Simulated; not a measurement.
# B2YOs2, r2SCAN: a self-consistent calculation at fixed positions

Program: an electronic-structure code (development build), plane waves with its own PAW datasets. The cell is a known structure type with other elements put in, at an estimated volume. It was generated, and needn't be a real material.

## Input

Lengths are in Å, energies in eV and positions fractional. Keys for the starting density, mixing and convergence are left out.

```yaml
crystal:
  lattice:
    - [0.0, 3.87175534, 0.0]
    - [3.87175534, 0.0, 0.0]
    - [1.93587716, 1.93587716, -4.53277313]
  atoms:
    - { symbol: B, position: [0.375, 0.375, 0.25] }
    - { symbol: B, position: [0.625, 0.625, 0.75] }
    - { symbol: "Y", position: [0.0, 0.0, 0.0] }
    - { symbol: Os, position: [0.75, 0.25, 0.5] }
    - { symbol: Os, position: [0.25, 0.75, 0.5] }
kpoints:
  mp_grid: { grid: [5, 5, 4], shift: [0.5, 0.5, 0.0] }
magnetization:
  spin_polarized: false
scf:
  occupations: { method: gaussian, width: 0.0615 }
  lower_state_search: "off"
hamiltonian:
  pseudopotentials: { kind: paw }
  xc: r2scan
basis:
  ecutwfc: 500
```

## Result

- Free energy: -26969.8690 eV per cell, -5393.9738 eV per atom (its zero depends on the PAW datasets)
- Energy extrapolated to zero smearing: -26969.8658 eV per cell
- Valence electrons: 49
- k-points at the start of the run: 33
- Spin: not polarised

Electrons near each atom are the smooth valence density's integral over a sphere (radii in Å: B 1.15, Y 1.40, Os 1.40). The spheres may overlap, only waves up to 11 Å⁻¹ are summed, and the values aren't ionic charges.

| Atom | Electrons |
|---|---|
| B 1 | 2.94 |
| B 2 | 2.94 |
| Y 3 | 9.01 |
| Os 4 | 15.24 |
| Os 5 | 15.24 |

Long-wave Fourier components of the smooth valence density, as its integral over the cell times exp(-iG·r), in electrons:

| h k l | d, Å | Re | Im |
|---|---|---|---|
| 0 0 1 | 4.533 | -17.1 | 0.00 |
| 0 1 1 | 3.561 | 3.84 | 0.00 |
| 1 0 1 | 3.561 | 3.84 | 0.00 |
| 0 1 0 | 3.561 | 3.84 | 0.00 |
| 1 0 0 | 3.561 | 3.84 | 0.00 |
| 1 1 1 | 2.738 | -9.40 | 0.00 |
| 1 -1 0 | 2.738 | -9.40 | 0.00 |
| 0 1 2 | 2.382 | 5.06 | 0.00 |
| 1 0 2 | 2.382 | 5.06 | 0.00 |
| 0 1 -1 | 2.382 | 5.06 | 0.00 |
| 1 0 -1 | 2.382 | 5.06 | 0.00 |
| 1 1 0 | 2.344 | 17.0 | 0.00 |
| 1 1 2 | 2.344 | 17.0 | 0.00 |
| 1 -1 1 | 2.344 | 17.0 | 0.00 |

This state isn't known to be the ground state.
